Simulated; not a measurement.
# Tl4F12Na2Mo2Ge, r2SCAN: a self-consistent calculation at fixed positions

Program: an electronic-structure code (development build), plane waves with its own PAW datasets. The cell is a crystal's, with a point defect. It was generated, and needn't be a real material.

## Input

Lengths are in Å, energies in eV and positions fractional. Keys for the starting density, mixing and convergence are left out.

```yaml
crystal:
  lattice:
    - [-4.283591, -0.095968, 4.392937]
    - [4.160996, -0.061723, 4.270342]
    - [0.034245, 8.591566, -0.157692]
  atoms:
    - { symbol: Tl, position: [0.978226, 0.525918, 0.220755] }
    - { symbol: Tl, position: [0.464503, 0.008164, 0.750665] }
    - { symbol: Tl, position: [0.004473, 0.542316, 0.718954] }
    - { symbol: Tl, position: [0.482892, 0.985119, 0.242863] }
    - { symbol: F, position: [0.256359, 0.736155, 0.508519] }
    - { symbol: F, position: [0.791452, 0.27774, 0.005112] }
    - { symbol: F, position: [0.015579, 0.995997, 0.261972] }
    - { symbol: F, position: [0.522724, 0.515502, 0.732505] }
    - { symbol: F, position: [0.241935, 0.793308, 0.975912] }
    - { symbol: F, position: [0.762722, 0.268943, 0.479962] }
    - { symbol: F, position: [0.971377, 0.970647, 0.760627] }
    - { symbol: F, position: [0.496758, 0.469148, 0.270012] }
    - { symbol: F, position: [0.265747, 0.224559, 0.012721] }
    - { symbol: F, position: [0.734151, 0.731801, 0.494028] }
    - { symbol: F, position: [0.227585, 0.278586, 0.509501] }
    - { symbol: F, position: [0.770058, 0.804854, 0.009609] }
    - { symbol: Na, position: [0.009415, 0.002817, 0.50637] }
    - { symbol: Na, position: [0.512971, 0.490961, 0.997829] }
    - { symbol: Mo, position: [0.011501, 0.020291, 0.997788], spin: 2.0 }
    - { symbol: Mo, position: [0.49576, 0.461962, 0.508995], spin: -2.0 }
    - { symbol: Ge, position: [0.170411, 0.184772, 0.710379] }
kpoints:
  mp_grid: { grid: [3, 3, 2], shift: [0.0, 0.0, 0.0] }
magnetization:
  spin_polarized: true
scf:
  occupations: { method: fermi_dirac }
hamiltonian:
  pseudopotentials: { kind: paw }
  xc: r2scan
total_charge: -2
basis:
  ecutwfc: 500
```

## Result

- Free energy: -72749.3692 eV per cell, -3464.2557 eV per atom (its zero depends on the PAW datasets)
- Energy extrapolated to zero smearing: -72749.2908 eV per cell
- Valence electrons: 198
- k-points at the start of the run: 10
- Spin: collinear
- Total spin moment of the cell: about -0.3 μB

Electrons near each atom are the smooth valence density's integral over a sphere (radii in Å: Tl 1.40, F 0.96, Na 1.40, Mo 1.40, Ge 1.40). The spheres may overlap, only waves up to 11 Å⁻¹ are summed, and the values aren't ionic charges. The spin moments are the program's own, from other spheres that don't overlap.

| Atom | Electrons | Spin moment, μB |
|---|---|---|
| Tl 1 | 11.19 | 0.00 |
| Tl 2 | 11.74 | -0.01 |
| Tl 3 | 11.47 | -0.01 |
| Tl 4 | 11.18 | 0.01 |
| F 5 | 6.75 | -0.03 |
| F 6 | 6.78 | 0.05 |
| F 7 | 6.73 | 0.01 |
| F 8 | 6.79 | -0.07 |
| F 9 | 6.79 | 0.06 |
| F 10 | 6.78 | -0.05 |
| F 11 | 6.84 | 0.01 |
| F 12 | 6.76 | -0.04 |
| F 13 | 6.80 | 0.03 |
| F 14 | 6.72 | -0.02 |
| F 15 | 6.87 | -0.05 |
| F 16 | 6.77 | 0.04 |
| Na 17 | 8.89 | 0.00 |
| Na 18 | 8.47 | 0.00 |
| Mo 19 | 13.06 | 1.34 |
| Mo 20 | 12.93 | -1.43 |
| Ge 21 | 14.52 | -0.03 |

Long-wave Fourier components of the smooth valence density, as its integral over the cell times exp(-iG·r), in electrons:

| h k l | d, Å | Re | Im |
|---|---|---|---|
| 0 0 1 | 8.587 | -4.51 | 13.9 |
| 1 0 0 | 6.131 | 8.87 | -13.2 |
| 0 1 0 | 5.960 | 6.46 | -10.8 |
| 1 0 -1 | 5.065 | -5.74 | -2.19 |
| 0 1 -1 | 4.942 | 6.87 | -1.77 |
| 1 0 1 | 4.918 | 19.9 | 8.64 |
| 0 1 1 | 4.851 | 19.8 | 7.28 |
| 1 1 0 | 4.328 | 15.3 | -11.6 |
| 0 0 2 | 4.293 | 14.0 | -11.8 |
| 1 -1 0 | 4.221 | 34.7 | -10.7 |
| 1 1 -1 | 3.923 | -6.23 | 3.28 |
| 1 1 1 | 3.810 | 5.78 | -6.56 |
| 1 -1 -1 | 3.799 | -3.34 | -12.9 |
| 1 -1 1 | 3.777 | -4.44 | 8.52 |

This state isn't known to be the ground state.
